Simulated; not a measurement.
# Cr2O2S2, HSE06: a self-consistent calculation at fixed positions

Program: an electronic-structure code (development build), plane waves with its own PAW datasets. The cell is a known structure type with other elements put in, at an estimated volume. It was generated, and needn't be a real material.

## Input

Lengths are in Å, energies in eV and positions fractional. Keys for the starting density, mixing and convergence are left out.

```yaml
crystal:
  lattice:
    - [3.42697103, 0.0, 0.0]
    - [0.0, 3.06838758, 0.0]
    - [0.0, 0.0, 7.64827424]
  atoms:
    - { symbol: Cr, position: [0.25, 0.25, 0.104], spin: 2.1 }
    - { symbol: Cr, position: [0.75, 0.75, 0.896], spin: -2.1 }
    - { symbol: O, position: [0.25, 0.75, 0.963] }
    - { symbol: O, position: [0.75, 0.25, 0.037] }
    - { symbol: S, position: [0.25, 0.75, 0.328] }
    - { symbol: S, position: [0.75, 0.25, 0.672] }
  symmetry: { detect: false, time_reversal: true }
kpoints:
  mp_grid: { grid: [3, 4, 1], shift: [0, 0, 0] }
magnetization:
  spin_polarized: true
scf:
  occupations: { method: fermi_dirac }
hamiltonian:
  pseudopotentials: { kind: paw }
  xc: hse06
basis:
  ecutwfc: 420
```

## Result

The hybrid ran on the mesh above. Its free energy and density were then corrected to a 5×6×3 mesh, by adding the change that a PBE run showed between the two meshes.

- Free energy: -9692.8489 eV per cell, -1615.4748 eV per atom (its zero depends on the PAW datasets)
- Valence electrons: 52
- k-points at the start of the run: 7
- Spin: collinear
- Total spin moment of the cell: about -0.9 μB

Electrons near each atom are the smooth valence density's integral over a sphere (radii in Å: Cr 1.40, O 0.95, S 1.32). The spheres may overlap, only waves up to 11 Å⁻¹ are summed, and the values aren't ionic charges. The spin moments are the program's own, from other spheres that don't overlap.

| Atom | Electrons | Spin moment, μB |
|---|---|---|
| Cr 1 | 15.22 | 1.99 |
| Cr 2 | 15.23 | -2.14 |
| O 3 | 6.07 | 0.03 |
| O 4 | 6.07 | -0.01 |
| S 5 | 5.23 | -0.30 |
| S 6 | 5.24 | -0.14 |

Long-wave Fourier components of the smooth valence density, as its integral over the cell times exp(-iG·r), in electrons:

| h k l | d, Å | Re | Im |
|---|---|---|---|
| 0 0 1 | 7.648 | 26.7 | 0.04 |
| 0 0 2 | 3.824 | 10.4 | -0.04 |
| 1 0 0 | 3.427 | 0.00 | -0.04 |
| 1 0 1 | 3.127 | -14.5 | 0.04 |
| 1 0 -1 | 3.127 | 14.5 | 0.04 |
| 0 1 1 | 2.848 | -8.84 | 0.07 |
| 0 1 -1 | 2.848 | 8.84 | 0.07 |
| 1 0 2 | 2.552 | -9.48 | 0.05 |
| 1 0 -2 | 2.552 | 9.48 | 0.05 |
| 0 0 3 | 2.549 | 3.27 | 0.05 |
| 0 1 2 | 2.393 | -21.0 | 0.04 |
| 0 1 -2 | 2.393 | 21.0 | 0.04 |
| 1 1 0 | 2.286 | -5.10 | 0.00 |
| 1 -1 0 | 2.286 | 5.10 | 0.00 |

This state isn't known to be the ground state. A hybrid can settle in a wrong state on a partly filled d or f shell, so these values are doubtful.
